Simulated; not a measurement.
# Sb4S4Os4, r2SCAN: a self-consistent calculation at fixed positions

Program: an electronic-structure code (development build), plane waves with its own PAW datasets. The cell is a known structure type with other elements put in, then strained and with its atoms displaced. It was generated, and needn't be a real material.

## Input

Lengths are in Å, energies in eV and positions fractional. Keys for the starting density, mixing and convergence are left out.

```yaml
crystal:
  lattice:
    - [6.146176, 0.095021, -0.084637]
    - [0.095021, 6.140578, 0.063051]
    - [-0.084637, 0.063051, 6.159333]
  atoms:
    - { symbol: Sb, position: [0.39416, 0.389343, 0.386321] }
    - { symbol: Sb, position: [0.114379, 0.62793, 0.902684] }
    - { symbol: Sb, position: [0.902125, 0.112993, 0.603897] }
    - { symbol: Sb, position: [0.613186, 0.883035, 0.119823] }
    - { symbol: S, position: [0.613269, 0.617545, 0.611356] }
    - { symbol: S, position: [0.895572, 0.381867, 0.125466] }
    - { symbol: S, position: [0.114917, 0.896882, 0.381465] }
    - { symbol: S, position: [0.378611, 0.11269, 0.909085] }
    - { symbol: Os, position: [0.99309, 0.020101, 0.00563] }
    - { symbol: Os, position: [0.496536, 0.993595, 0.493185] }
    - { symbol: Os, position: [0.502759, 0.479315, 0.986422] }
    - { symbol: Os, position: [0.986268, 0.496578, 0.502256] }
kpoints:
  mp_grid: { grid: [3, 3, 3], shift: [0.0, 0.5, 0.5] }
magnetization:
  spin_polarized: false
scf:
  occupations: { method: fermi_dirac }
  lower_state_search: "off"
hamiltonian:
  pseudopotentials: { kind: paw }
  xc: r2scan
basis:
  ecutwfc: 500
```

## Result

- Free energy: -75209.1950 eV per cell, -6267.4329 eV per atom (its zero depends on the PAW datasets)
- Energy extrapolated to zero smearing: -75208.9983 eV per cell
- Valence electrons: 148
- k-points at the start of the run: 14
- Spin: not polarised

Electrons near each atom are the smooth valence density's integral over a sphere (radii in Å: Sb 1.40, S 1.32, Os 1.40). The spheres may overlap, only waves up to 11 Å⁻¹ are summed, and the values aren't ionic charges.

| Atom | Electrons |
|---|---|
| Sb 1 | 13.33 |
| Sb 2 | 13.30 |
| Sb 3 | 13.44 |
| Sb 4 | 13.39 |
| S 5 | 5.48 |
| S 6 | 5.48 |
| S 7 | 5.49 |
| S 8 | 5.49 |
| Os 9 | 15.01 |
| Os 10 | 14.94 |
| Os 11 | 14.89 |
| Os 12 | 14.90 |

Long-wave Fourier components of the smooth valence density, as the integral over the cell of the density times exp(-iG·r), in electrons:

| h k l | d, Å | Re | Im |
|---|---|---|---|
| 0 0 1 | 6.157 | 0.15 | -2.73 |
| 1 0 0 | 6.142 | 0.57 | 0.70 |
| 0 1 0 | 6.137 | 0.93 | -2.29 |
| 1 1 0 | 4.411 | 1.50 | 11.0 |
| 1 0 -1 | 4.410 | -0.44 | -15.2 |
| 0 1 1 | 4.393 | -0.34 | 10.6 |
| 0 1 -1 | 4.301 | 0.16 | 14.2 |
| 1 0 1 | 4.289 | 0.58 | 12.4 |
| 1 -1 0 | 4.275 | 1.48 | 13.2 |
| 1 1 -1 | 3.594 | 18.6 | -5.02 |
| 1 1 1 | 3.578 | 20.0 | 12.5 |
| 1 -1 -1 | 3.569 | 17.0 | 4.84 |
| 1 -1 1 | 3.457 | 18.7 | -5.71 |
| 0 0 2 | 3.078 | 46.4 | 0.99 |

This state isn't known to be the ground state.
